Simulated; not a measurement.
# H4Ca8N4, r2SCAN: a self-consistent calculation at fixed positions

Program: an electronic-structure code (development build), plane waves with its own PAW datasets. The cell is a slab in vacuum. It was generated, and needn't be a real material.

## Input

Lengths are in Å, energies in eV and positions fractional. Keys for the starting density, mixing and convergence are left out.

```yaml
crystal:
  lattice:
    - [7.010989, 0.0, 0.0]
    - [3.689936, 6.292856, 0.0]
    - [0.0, 0.0, 21.24760056]
  atoms:
    - { symbol: H, position: [0.282783, 0.264908, 0.59944426] }
    - { symbol: H, position: [0.283094, 0.776408, 0.59966838] }
    - { symbol: H, position: [0.7543, 0.295626, 0.59989398] }
    - { symbol: H, position: [0.127536, 0.113386, 0.4657066] }
    - { symbol: Ca, position: [0.302535, 0.301797, 0.40730815] }
    - { symbol: Ca, position: [0.944641, 0.451828, 0.53412717] }
    - { symbol: Ca, position: [0.782615, 0.289822, 0.40037096] }
    - { symbol: Ca, position: [0.787706, 0.789991, 0.40086297] }
    - { symbol: Ca, position: [0.280192, 0.809717, 0.40004517] }
    - { symbol: Ca, position: [0.937024, 0.941046, 0.5370763] }
    - { symbol: Ca, position: [0.457992, 0.445887, 0.53824288] }
    - { symbol: Ca, position: [0.444098, 0.948788, 0.53650562] }
    - { symbol: "N", position: [0.619226, 0.61776, 0.46960191] }
    - { symbol: "N", position: [0.604235, 0.131602, 0.47218072] }
    - { symbol: "N", position: [0.121891, 0.631899, 0.47143639] }
    - { symbol: "N", position: [0.776915, 0.770812, 0.59995483] }
kpoints:
  mp_grid: { grid: [3, 3, 1], shift: [0.5, 0.0, 0.0] }
magnetization:
  spin_polarized: false
scf:
  occupations: { method: gaussian, width: 0.2061 }
  lower_state_search: "off"
hamiltonian:
  pseudopotentials: { kind: paw }
  xc: r2scan
efield:
  axis: 3
  dipole_correction: true
  amplitude: -0.001
basis:
  ecutwfc: 500
```

## Result

- Free energy: -16179.2004 eV per cell, -1011.2000 eV per atom (its zero depends on the PAW datasets)
- Energy extrapolated to zero smearing: -16179.0288 eV per cell
- Valence electrons: 104
- k-points at the start of the run: 5
- Spin: not polarised

Electrons near each atom are the smooth valence density's integral over a sphere (radii in Å: H 0.66, Ca 1.40, N 1.02). The spheres may overlap, only waves up to 11 Å⁻¹ are summed, and the values aren't ionic charges.

| Atom | Electrons |
|---|---|
| H 1 | 0.60 |
| H 2 | 0.60 |
| H 3 | 0.61 |
| H 4 | 0.66 |
| Ca 5 | 8.56 |
| Ca 6 | 8.49 |
| Ca 7 | 8.43 |
| Ca 8 | 8.47 |
| Ca 9 | 8.44 |
| Ca 10 | 8.51 |
| Ca 11 | 8.50 |
| Ca 12 | 8.49 |
| N 13 | 4.67 |
| N 14 | 4.72 |
| N 15 | 4.68 |
| N 16 | 4.40 |

Long-wave Fourier components of the smooth valence density, as the integral over the cell of the density times exp(-iG·r), in electrons:

| h k l | d, Å | Re | Im |
|---|---|---|---|
| 0 0 1 | 21.248 | -92.5 | -11.7 |
| 0 0 2 | 10.624 | 63.2 | 16.5 |
| 0 0 3 | 7.082 | -28.5 | -12.1 |
| 0 1 0 | 6.293 | -2.20 | 6.55 |
| 1 1 0 | 6.200 | -3.16 | 6.05 |
| 1 0 0 | 6.048 | -3.81 | 7.02 |
| 0 1 1 | 6.034 | 0.77 | -5.21 |
| 0 1 -1 | 6.034 | 4.03 | -6.06 |
| 1 1 1 | 5.952 | 2.88 | -8.32 |
| 1 1 -1 | 5.952 | 2.71 | -3.19 |
| 1 0 1 | 5.817 | 2.11 | -5.26 |
| 1 0 -1 | 5.817 | 5.36 | -6.86 |
| 0 1 2 | 5.414 | -0.28 | 2.31 |
| 0 1 -2 | 5.414 | -5.34 | 4.29 |

This state isn't known to be the ground state.
